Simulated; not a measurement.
# HCu2S4, a composed functional: a self-consistent calculation at fixed positions

Program: an electronic-structure code (development build), plane waves with its own PAW datasets. The cell is a known structure type with other elements put in, then strained and with its atoms displaced. It was generated, and needn't be a real material.

## Input

Lengths are in Å, energies in eV and positions fractional. Keys for the starting density, mixing and convergence are left out.

```yaml
crystal:
  lattice:
    - [-0.111487, 5.355496, -0.011462]
    - [5.514104, -0.111487, 0.110429]
    - [2.599194, 2.632604, -4.943231]
  atoms:
    - { symbol: H, position: [0.017921, 0.009686, 0.993974] }
    - { symbol: Cu, position: [0.993682, 0.493556, 0.000695] }
    - { symbol: Cu, position: [0.482212, 0.9911, 0.00659] }
    - { symbol: S, position: [0.374031, 0.352185, 0.766171] }
    - { symbol: S, position: [0.649152, 0.122845, 0.239321] }
    - { symbol: S, position: [0.893722, 0.874404, 0.768989] }
    - { symbol: S, position: [0.121006, 0.63683, 0.238506] }
kpoints:
  mp_grid: { grid: [3, 2, 2], shift: [0, 0, 0] }
magnetization:
  spin_polarized: false
scf:
  occupations: { method: gaussian, width: 0.0159 }
hamiltonian:
  pseudopotentials: { kind: paw }
  xc: { preset: r2scan0, exx: 0.126 }
basis:
  ecutwfc: 500
```

## Result

The hybrid ran on the mesh above. Its free energy and density were then corrected to a 4×4×4 mesh, by adding the change that an r2SCAN run showed between the two meshes.

- Free energy: -16894.1204 eV per cell, -2413.4458 eV per atom (its zero depends on the PAW datasets)
- Valence electrons: 63
- k-points at the start of the run: 8
- Spin: not polarised

Electrons near each atom are the smooth valence density's integral over a sphere (radii in Å: H 0.66, Cu 1.40, S 1.32). The spheres may overlap, only waves up to 11 Å⁻¹ are summed, and the values aren't ionic charges.

| Atom | Electrons |
|---|---|
| H 1 | 0.41 |
| Cu 2 | 18.83 |
| Cu 3 | 18.78 |
| S 4 | 5.08 |
| S 5 | 5.14 |
| S 6 | 5.07 |
| S 7 | 5.15 |

Long-wave Fourier components of the smooth valence density, as its integral over the cell times exp(-iG·r), in electrons:

| h k l | d, Å | Re | Im |
|---|---|---|---|
| 0 0 1 | 4.990 | 36.3 | -0.82 |
| 0 1 0 | 4.906 | 1.49 | 0.08 |
| 0 1 1 | 4.742 | 1.50 | -0.16 |
| 1 0 1 | 4.723 | 1.81 | -0.83 |
| 1 0 0 | 4.711 | 1.74 | -1.17 |
| 1 -1 0 | 3.919 | -31.2 | -1.63 |
| 1 1 1 | 3.762 | -30.5 | -2.81 |
| 1 -1 1 | 3.129 | -27.9 | 10.5 |
| 1 1 0 | 3.041 | -28.0 | 6.55 |
| 1 -1 -1 | 3.037 | -29.2 | -11.8 |
| 1 1 2 | 2.968 | -29.0 | -12.1 |
| 0 1 -1 | 2.900 | 0.11 | 0.60 |
| 1 0 2 | 2.829 | -0.01 | 0.02 |
| 1 0 -1 | 2.821 | 0.20 | -1.50 |

This state isn't known to be the ground state.
